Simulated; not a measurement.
# Lu4Y4O8, a composed functional: a self-consistent calculation at fixed positions

Program: an electronic-structure code (development build), plane waves with its own PAW datasets. The cell is disordered. It was generated, and needn't be a real material.

## Input

Lengths are in Å, energies in eV and positions fractional. Keys for the starting density, mixing and convergence are left out.

```yaml
crystal:
  lattice:
    - [6.299686, 0.457973, 0.533828]
    - [0.748144, 6.562258, 1.108157]
    - [0.090252, -0.609914, 6.194467]
  atoms:
    - { symbol: Lu, position: [0.291509, 0.863429, 0.980895] }
    - { symbol: Lu, position: [0.43233, 0.698856, 0.544869] }
    - { symbol: Lu, position: [0.511955, 0.439329, 0.106254] }
    - { symbol: Lu, position: [0.867105, 0.680642, 0.893887] }
    - { symbol: "Y", position: [0.516281, 0.172516, 0.726919] }
    - { symbol: "Y", position: [0.835743, 0.882667, 0.436698] }
    - { symbol: "Y", position: [0.937241, 0.215268, 0.895244] }
    - { symbol: "Y", position: [0.840164, 0.382731, 0.439346] }
    - { symbol: O, position: [0.226967, 0.236648, 0.512685] }
    - { symbol: O, position: [0.039215, 0.579438, 0.210153] }
    - { symbol: O, position: [0.198655, 0.396589, 0.965186] }
    - { symbol: O, position: [0.065825, 0.094236, 0.248174] }
    - { symbol: O, position: [0.31077, 0.991388, 0.318564] }
    - { symbol: O, position: [0.237139, 0.459481, 0.388466] }
    - { symbol: O, position: [0.570589, 0.936711, 0.167371] }
    - { symbol: O, position: [0.177037, 0.724498, 0.304272] }
kpoints:
  mp_grid: { grid: [3, 3, 3], shift: [0.0, 0.0, 0.0] }
magnetization:
  spin_polarized: false
scf:
  occupations: { method: tetrahedron }
  lower_state_search: "off"
hamiltonian:
  pseudopotentials: { kind: paw }
  xc: { exchange: { rpw86: 0.54, rpbe: 0.46 }, correlation: pbesol }
basis:
  ecutwfc: 420
```

## Result

- Free energy: -79247.3221 eV per cell, -4952.9576 eV per atom (its zero depends on the PAW datasets)
- Valence electrons: 192
- k-points at the start of the run: 14
- Spin: not polarised

Electrons near each atom are the smooth valence density's integral over a sphere (radii in Å: Lu 1.40, Y 1.40, O 0.95). The spheres may overlap, only waves up to 11 Å⁻¹ are summed, and the values aren't ionic charges.

| Atom | Electrons |
|---|---|
| Lu 1 | 23.10 |
| Lu 2 | 23.02 |
| Lu 3 | 23.05 |
| Lu 4 | 22.94 |
| Y 5 | 9.11 |
| Y 6 | 9.02 |
| Y 7 | 9.11 |
| Y 8 | 9.10 |
| O 9 | 5.54 |
| O 10 | 5.63 |
| O 11 | 5.58 |
| O 12 | 5.60 |
| O 13 | 5.51 |
| O 14 | 5.57 |
| O 15 | 5.52 |
| O 16 | 5.70 |

Long-wave Fourier components of the smooth valence density, as its integral over the cell times exp(-iG·r), in electrons:

| h k l | d, Å | Re | Im |
|---|---|---|---|
| 0 1 0 | 6.558 | -16.6 | 30.8 |
| 1 0 0 | 6.197 | -15.9 | -20.8 |
| 0 0 1 | 6.190 | 20.9 | -11.6 |
| 1 1 0 | 5.005 | 12.4 | -15.7 |
| 0 1 1 | 4.627 | -8.65 | 8.45 |
| 1 0 1 | 4.564 | -7.21 | 3.71 |
| 0 1 -1 | 4.386 | 3.16 | -1.51 |
| 1 0 -1 | 4.216 | 19.5 | -2.72 |
| 1 -1 0 | 4.128 | -2.04 | -7.19 |
| 1 1 1 | 4.109 | 3.18 | -12.0 |
| 1 1 -1 | 3.707 | -3.81 | 19.0 |
| 1 -1 1 | 3.465 | 1.92 | -39.4 |
| 1 -1 -1 | 3.405 | -2.66 | -32.0 |
| 0 2 0 | 3.279 | -14.6 | 10.4 |

This state isn't known to be the ground state.
